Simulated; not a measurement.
# Cs2NaVCl6, PBE: a self-consistent calculation at fixed positions

Program: an electronic-structure code (development build), plane waves with its own PAW datasets. The cell matches entry 4514492 of the Crystallography Open Database, at 0.995 times its volume per atom.

## Input

Lengths are in Å, energies in eV and positions fractional. Keys for the starting density, mixing and convergence are left out.

```yaml
crystal:
  lattice:
    - [0.0, 5.166812, 5.166812]
    - [5.166812, 0.0, 5.166812]
    - [5.166812, 5.166812, 0.0]
  atoms:
    - { symbol: Cs, position: [0.25, 0.25, 0.25] }
    - { symbol: Cs, position: [0.75, 0.75, 0.75] }
    - { symbol: Na, position: [0.5, 0.5, 0.5] }
    - { symbol: V, position: [0.0, 0.0, 0.0] }
    - { symbol: Cl, position: [0.23135, 0.76865, 0.76865] }
    - { symbol: Cl, position: [0.76865, 0.23135, 0.76865] }
    - { symbol: Cl, position: [0.76865, 0.23135, 0.23135] }
    - { symbol: Cl, position: [0.23135, 0.76865, 0.23135] }
    - { symbol: Cl, position: [0.76865, 0.76865, 0.23135] }
    - { symbol: Cl, position: [0.23135, 0.23135, 0.76865] }
kpoints:
  mp_grid: { grid: [3, 3, 3], shift: [0.0, 0.0, 0.0] }
magnetization:
  spin_polarized: false
scf:
  occupations: { method: fermi_dirac }
  lower_state_search: "off"
hamiltonian:
  pseudopotentials: { kind: paw }
  xc: pbe
basis:
  ecutwfc: 420
```

## Result

- Free energy: -22233.7492 eV per cell, -2223.3749 eV per atom (its zero depends on the PAW datasets)
- Energy extrapolated to zero smearing: -22233.5691 eV per cell
- Valence electrons: 82
- k-points at the start of the run: 4
- Spin: not polarised

Electrons near each atom are the smooth valence density's integral over a sphere (radii in Å: Cs 1.40, Na 1.40, V 1.40, Cl 1.28). The spheres may overlap, only waves up to 11 Å⁻¹ are summed, and the values aren't ionic charges.

| Atom | Electrons |
|---|---|
| Cs 1 | 6.69 |
| Cs 2 | 6.69 |
| Na 3 | 8.25 |
| V 4 | 12.11 |
| Cl 5 | 6.25 |
| Cl 6 | 6.25 |
| Cl 7 | 6.25 |
| Cl 8 | 6.25 |
| Cl 9 | 6.25 |
| Cl 10 | 6.25 |

Long-wave Fourier components of the smooth valence density, as its integral over the cell times exp(-iG·r), in electrons:

| h k l | d, Å | Re | Im |
|---|---|---|---|
| 0 0 1 | 5.966 | 7.40 | 0.00 |
| 0 1 0 | 5.966 | 7.40 | 0.00 |
| 1 0 0 | 5.966 | 7.40 | 0.00 |
| 1 1 1 | 5.966 | 7.40 | 0.00 |
| 0 1 1 | 5.167 | 18.2 | 0.00 |
| 1 0 1 | 5.167 | 18.2 | 0.00 |
| 1 1 0 | 5.167 | 18.2 | 0.00 |
| 1 2 1 | 3.654 | 16.2 | 0.00 |
| 2 1 1 | 3.654 | 16.2 | 0.00 |
| 0 1 -1 | 3.654 | 16.2 | 0.00 |
| 1 0 -1 | 3.654 | 16.2 | 0.00 |
| 1 1 2 | 3.654 | 16.2 | 0.00 |
| 1 -1 0 | 3.654 | 16.2 | 0.00 |
| 1 2 2 | 3.116 | 0.87 | 0.00 |

This state isn't known to be the ground state.
